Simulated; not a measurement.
# F8Cd2Na2C2, a composed functional: a self-consistent calculation at fixed positions

Program: an electronic-structure code (development build), plane waves with its own PAW datasets. The cell is a known structure type with other elements put in, then strained and with its atoms displaced. It was generated, and needn't be a real material.

## Input

Lengths are in Å, energies in eV and positions fractional. Keys for the starting density, mixing and convergence are left out.

```yaml
crystal:
  lattice:
    - [2.947859, 4.715082, -0.021318]
    - [3.064144, -4.788842, -0.028129]
    - [0.059715, -0.005218, -6.986753]
  atoms:
    - { symbol: F, position: [0.75197, 0.828103, 0.764376] }
    - { symbol: F, position: [0.274399, 0.169343, 0.254336] }
    - { symbol: F, position: [0.814777, 0.69694, 0.240721] }
    - { symbol: F, position: [0.188525, 0.283485, 0.77366] }
    - { symbol: Cd, position: [0.219095, 0.79072, 0.76502] }
    - { symbol: Cd, position: [0.770879, 0.18447, 0.250674] }
    - { symbol: Na, position: [0.443013, 0.447558, 0.006987] }
    - { symbol: Na, position: [0.507639, 0.498446, 0.510563] }
    - { symbol: C, position: [0.811997, 0.117446, 0.736562] }
    - { symbol: C, position: [0.138332, 0.852085, 0.251539] }
    - { symbol: F, position: [0.277902, 0.77705, 0.429548] }
    - { symbol: F, position: [0.726757, 0.264729, 0.935699] }
    - { symbol: F, position: [0.772455, 0.266778, 0.553523] }
    - { symbol: F, position: [0.258934, 0.756878, 0.064932] }
kpoints:
  mp_grid: { grid: [4, 4, 3], shift: [0.5, 0.0, 0.5] }
magnetization:
  spin_polarized: false
scf:
  occupations: { method: gaussian, width: 0.0405 }
  lower_state_search: "off"
hamiltonian:
  pseudopotentials: { kind: paw }
  xc: { exchange: { rpbe: 0.18, b88: 0.82 }, correlation: pbe }
basis:
  ecutwfc: 420
```

## Result

- Free energy: -26490.7320 eV per cell, -1892.1951 eV per atom (its zero depends on the PAW datasets)
- Energy extrapolated to zero smearing: -26490.7281 eV per cell
- Valence electrons: 122
- k-points at the start of the run: 24
- Spin: not polarised

Electrons near each atom are the smooth valence density's integral over a sphere (radii in Å: F 0.96, Cd 1.40, Na 1.40, C 1.06). The spheres may overlap, only waves up to 11 Å⁻¹ are summed, and the values aren't ionic charges.

| Atom | Electrons |
|---|---|
| F 1 | 6.72 |
| F 2 | 6.70 |
| F 3 | 6.69 |
| F 4 | 6.66 |
| Cd 5 | 18.66 |
| Cd 6 | 18.62 |
| Na 7 | 8.42 |
| Na 8 | 8.23 |
| C 9 | 3.50 |
| C 10 | 3.59 |
| F 11 | 6.69 |
| F 12 | 6.67 |
| F 13 | 6.73 |
| F 14 | 6.71 |

Long-wave Fourier components of the smooth valence density, as its integral over the cell times exp(-iG·r), in electrons:

| h k l | d, Å | Re | Im |
|---|---|---|---|
| 0 0 1 | 6.986 | 3.16 | -0.56 |
| 0 1 0 | 5.136 | 2.84 | -1.71 |
| 1 0 0 | 5.024 | -3.88 | -1.76 |
| 1 -1 0 | 4.751 | -20.4 | -1.78 |
| 0 1 1 | 4.168 | -15.7 | -2.92 |
| 0 1 -1 | 4.109 | 15.2 | 2.12 |
| 1 0 1 | 4.105 | 16.5 | -3.24 |
| 1 0 -1 | 4.053 | -16.2 | -6.12 |
| 1 -1 -1 | 3.931 | 4.00 | -1.99 |
| 1 -1 1 | 3.926 | -3.18 | -0.17 |
| 0 0 2 | 3.493 | -26.6 | 4.28 |
| 1 1 0 | 3.005 | 42.5 | 4.60 |
| 0 1 2 | 2.909 | -26.9 | -0.82 |
| 1 0 2 | 2.886 | -19.4 | -1.28 |

This state isn't known to be the ground state.
